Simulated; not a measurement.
# Be5Au, PBE: a self-consistent calculation at fixed positions

Program: an electronic-structure code (development build), plane waves with its own PAW datasets. The cell is a known structure type with other elements put in, at an estimated volume, with no exact symmetry. It was generated, and needn't be a real material.

## Input

Lengths are in Å, energies in eV and positions fractional. Keys for the starting density, mixing and convergence are left out.

```yaml
crystal:
  lattice:
    - [0.0093213, 3.06436049, 3.03658229]
    - [2.93581423, 0.01161409, 3.0342895]
    - [2.91602177, 3.04227524, 0.03140655]
  atoms:
    - { symbol: Be, position: [0.604409, 0.66716, 0.607297] }
    - { symbol: Be, position: [0.142468, 0.602846, 0.623068] }
    - { symbol: Be, position: [0.621375, 0.640618, 0.12126] }
    - { symbol: Be, position: [0.632329, 0.111761, 0.636284] }
    - { symbol: Au, position: [0.007331, 0.986453, 0.004403] }
    - { symbol: Be, position: [0.228363, 0.256418, 0.24463] }
kpoints:
  mp_grid: { grid: [5, 5, 5], shift: [0.5, 0.5, 0.0] }
magnetization:
  spin_polarized: false
scf:
  occupations: { method: cold, width: 0.148 }
  lower_state_search: "off"
hamiltonian:
  pseudopotentials: { kind: paw }
  xc: pbe
basis:
  ecutwfc: 420
```

## Result

- Free energy: -13613.3088 eV per cell, -2268.8848 eV per atom (its zero depends on the PAW datasets)
- Energy extrapolated to zero smearing: -13613.3077 eV per cell
- Valence electrons: 29
- k-points at the start of the run: 63
- Spin: not polarised

Electrons near each atom are the smooth valence density's integral over a sphere (radii in Å: Be 1.31, Au 1.40). The spheres may overlap, only waves up to 11 Å⁻¹ are summed, and the values aren't ionic charges.

| Atom | Electrons |
|---|---|
| Be 1 | 2.62 |
| Be 2 | 2.57 |
| Be 3 | 2.59 |
| Be 4 | 2.59 |
| Au 5 | 18.26 |
| Be 6 | 2.02 |

Long-wave Fourier components of the smooth valence density, as its integral over the cell times exp(-iG·r), in electrons:

| h k l | d, Å | Re | Im |
|---|---|---|---|
| 1 1 1 | 3.478 | 11.7 | -0.31 |
| 1 0 0 | 3.463 | 11.7 | -0.27 |
| 0 1 0 | 3.461 | 11.9 | 1.75 |
| 0 0 1 | 3.430 | 11.7 | 0.08 |
| 1 0 1 | 3.047 | 11.3 | -0.96 |
| 1 1 0 | 3.019 | 10.9 | 0.40 |
| 0 1 1 | 2.921 | 10.9 | 0.67 |
| 2 1 1 | 2.157 | 8.09 | -0.25 |
| 0 1 -1 | 2.133 | 7.87 | 0.81 |
| 1 -1 0 | 2.113 | 7.72 | -0.83 |
| 1 2 1 | 2.110 | 7.77 | 0.77 |
| 1 1 2 | 2.105 | 7.76 | -0.12 |
| 1 0 -1 | 2.089 | 7.67 | -0.10 |
| 2 0 1 | 1.835 | 5.85 | -0.80 |

This state isn't known to be the ground state.
